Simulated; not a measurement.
# Pt3Zn, PBE: a self-consistent calculation at fixed positions

Program: an electronic-structure code (development build), plane waves with its own PAW datasets. The cell matches entry 1522607 of the Crystallography Open Database, at 0.992 times its volume per atom.

## Input

Lengths are in Å, energies in eV and positions fractional. Keys for the starting density, mixing and convergence are left out.

```yaml
crystal:
  lattice:
    - [3.88246, 0.0, 0.0]
    - [0.0, 3.88246, 0.0]
    - [0.0, 0.0, 3.88246]
  atoms:
    - { symbol: Pt, position: [0.0, 0.5, 0.5] }
    - { symbol: Pt, position: [0.5, 0.0, 0.5] }
    - { symbol: Pt, position: [0.5, 0.5, 0.0] }
    - { symbol: Zn, position: [0.0, 0.0, 0.0] }
kpoints:
  mp_grid: { grid: [5, 5, 5], shift: [0.5, 0.5, 0.5] }
magnetization:
  spin_polarized: false
scf:
  occupations: { method: fermi_dirac }
  lower_state_search: "off"
hamiltonian:
  pseudopotentials: { kind: paw }
  xc: pbe
basis:
  ecutwfc: 420
```

## Result

- Free energy: -40889.3945 eV per cell, -10222.3486 eV per atom (its zero depends on the PAW datasets)
- Energy extrapolated to zero smearing: -40889.3529 eV per cell
- Valence electrons: 66
- k-points at the start of the run: 10
- Spin: not polarised

Electrons near each atom are the smooth valence density's integral over a sphere (radii in Å: Pt 1.40, Zn 1.40). The spheres may overlap, only waves up to 11 Å⁻¹ are summed, and the values aren't ionic charges.

| Atom | Electrons |
|---|---|
| Pt 1 | 17.10 |
| Pt 2 | 17.10 |
| Pt 3 | 17.10 |
| Zn 4 | 11.55 |

Long-wave Fourier components of the smooth valence density, as its integral over the cell times exp(-iG·r), in electrons:

| h k l | d, Å | Re | Im |
|---|---|---|---|
| 0 0 1 | 3.882 | -3.63 | 0.00 |
| 0 1 0 | 3.882 | -3.63 | 0.00 |
| 1 0 0 | 3.882 | -3.63 | 0.00 |
| 0 1 1 | 2.745 | -1.92 | 0.00 |
| 0 1 -1 | 2.745 | -1.92 | 0.00 |
| 1 0 1 | 2.745 | -1.92 | 0.00 |
| 1 0 -1 | 2.745 | -1.92 | 0.00 |
| 1 1 0 | 2.745 | -1.92 | 0.00 |
| 1 -1 0 | 2.745 | -1.92 | 0.00 |
| 1 1 1 | 2.241 | 29.9 | 0.00 |
| 1 1 -1 | 2.241 | 29.9 | 0.00 |
| 1 -1 1 | 2.241 | 29.9 | 0.00 |
| 1 -1 -1 | 2.241 | 29.9 | 0.00 |
| 0 0 2 | 1.941 | 24.3 | 0.00 |

This state isn't known to be the ground state.
